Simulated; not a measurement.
# CH3, PBE: a self-consistent calculation at fixed positions

Program: an electronic-structure code (development build), plane waves with its own PAW datasets. The system is an isolated atom, molecule or cluster in a periodic box.

## Input

Lengths are in Å, energies in eV and positions fractional. Keys for the starting density, mixing and convergence are left out.

```yaml
crystal:
  lattice:
    - [11.20119, 0.0, 0.0]
    - [0.0, 10.956215, 0.0]
    - [0.0, 0.0, 10.023403]
  atoms:
    - { symbol: C, position: [0.518407336, 0.503842356, 0.539971973], spin: 1.0 }
    - { symbol: H, position: [0.574713007, 0.430285098, 0.52722495] }
    - { symbol: H, position: [0.523240247, 0.569714902, 0.45596417] }
    - { symbol: H, position: [0.425286993, 0.474903284, 0.54403583] }
kpoints:
  mp_grid: { grid: [1, 1, 1], shift: [0.0, 0.0, 0.0] }
magnetization:
  spin_polarized: true
scf:
  occupations: { method: fermi_dirac, width: 0.0508 }
hamiltonian:
  pseudopotentials: { kind: paw }
  xc: pbe
basis:
  ecutwfc: 420
```

## Result

- Free energy: -296.9554 eV per cell, -74.2389 eV per atom (its zero depends on the PAW datasets)
- Energy extrapolated to zero smearing: -296.9554 eV per cell
- Valence electrons: 7
- k-points at the start of the run: 1
- Spin: collinear
- Total spin moment of the cell: about 1.0 μB

Electrons near each atom are the smooth valence density's integral over a sphere (radii in Å: C 1.06, H 0.66). The spheres may overlap, only waves up to 11 Å⁻¹ are summed, and the values aren't ionic charges. The spin moments are the program's own, from other spheres that don't overlap.

| Atom | Electrons | Spin moment, μB |
|---|---|---|
| C 1 | 4.22 | 0.16 |
| H 2 | 0.94 | 0.00 |
| H 3 | 0.84 | 0.00 |
| H 4 | 0.87 | 0.00 |

Long-wave Fourier components of the smooth valence density, as its integral over the cell times exp(-iG·r), in electrons:

| h k l | d, Å | Re | Im |
|---|---|---|---|
| 1 0 0 | 11.201 | -6.51 | 0.60 |
| 0 1 0 | 10.956 | -6.54 | -0.03 |
| 0 0 1 | 10.023 | -6.46 | 1.16 |
| 1 1 0 | 7.832 | 6.12 | -0.55 |
| 1 -1 0 | 7.832 | 6.06 | -0.52 |
| 1 0 1 | 7.469 | 5.97 | -1.63 |
| 1 0 -1 | 7.469 | 6.05 | 0.51 |
| 0 1 1 | 7.395 | 6.20 | -1.07 |
| 0 1 -1 | 7.395 | 5.88 | 1.15 |
| 1 1 1 | 6.172 | -5.78 | 1.54 |
| 1 1 -1 | 6.172 | -5.54 | -0.55 |
| 1 -1 1 | 6.172 | -5.41 | 1.50 |
| 1 -1 -1 | 6.172 | -5.77 | -0.51 |
| 2 0 0 | 5.601 | 5.23 | -1.04 |

This state isn't known to be the ground state.
